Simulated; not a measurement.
# Ru2Cr4, a composed functional: a self-consistent calculation at fixed positions

Program: an electronic-structure code (development build), plane waves with its own PAW datasets. The cell is a known structure type with other elements put in, at an estimated volume. It was generated, and needn't be a real material.

## Input

Lengths are in Å, energies in eV and positions fractional. Keys for the starting density, mixing and convergence are left out.

```yaml
crystal:
  lattice:
    - [0.0, 4.268018, 4.268018]
    - [4.268018, 0.0, 4.268018]
    - [4.268018, 4.268018, 0.0]
  atoms:
    - { symbol: Ru, position: [0.0, 0.0, 0.0] }
    - { symbol: Ru, position: [0.25, 0.25, 0.25] }
    - { symbol: Cr, position: [0.625, 0.625, 0.625] }
    - { symbol: Cr, position: [0.125, 0.625, 0.625] }
    - { symbol: Cr, position: [0.625, 0.625, 0.125] }
    - { symbol: Cr, position: [0.625, 0.125, 0.625] }
kpoints:
  mp_grid: { grid: [4, 4, 4], shift: [0.0, 0.0, 0.0] }
magnetization:
  spin_polarized: false
scf:
  occupations: { method: cold, width: 0.1249 }
  lower_state_search: "off"
hamiltonian:
  pseudopotentials: { kind: paw }
  xc: { exchange: slater, correlation: lyp }
basis:
  ecutwfc: 420
```

## Result

- Free energy: -24582.9727 eV per cell, -4097.1621 eV per atom (its zero depends on the PAW datasets)
- Energy extrapolated to zero smearing: -24582.9856 eV per cell
- Valence electrons: 88
- k-points at the start of the run: 8
- Spin: not polarised

Electrons near each atom are the smooth valence density's integral over a sphere (radii in Å: Ru 1.40, Cr 1.40). The spheres may overlap, only waves up to 11 Å⁻¹ are summed, and the values aren't ionic charges.

| Atom | Electrons |
|---|---|
| Ru 1 | 14.32 |
| Ru 2 | 14.32 |
| Cr 3 | 12.65 |
| Cr 4 | 12.65 |
| Cr 5 | 12.65 |
| Cr 6 | 12.65 |

Long-wave Fourier components of the smooth valence density, as its integral over the cell times exp(-iG·r), in electrons:

| h k l | d, Å | Re | Im |
|---|---|---|---|
| 0 0 1 | 4.928 | -3.59 | 3.59 |
| 0 1 0 | 4.928 | -3.59 | 3.59 |
| 1 0 0 | 4.928 | -3.59 | 3.59 |
| 1 1 1 | 4.928 | -3.59 | -3.59 |
| 0 1 -1 | 3.018 | 19.2 | 0.00 |
| 1 0 -1 | 3.018 | 19.2 | 0.00 |
| 1 1 2 | 3.018 | 19.2 | 0.00 |
| 1 2 1 | 3.018 | 19.2 | 0.00 |
| 1 -1 0 | 3.018 | 19.2 | 0.00 |
| 2 1 1 | 3.018 | 19.2 | 0.00 |
| 0 1 2 | 2.574 | 19.7 | 19.7 |
| 0 2 1 | 2.574 | 19.7 | 19.7 |
| 1 0 2 | 2.574 | 19.7 | 19.7 |
| 1 1 -1 | 2.574 | 19.7 | -19.7 |

This state isn't known to be the ground state.
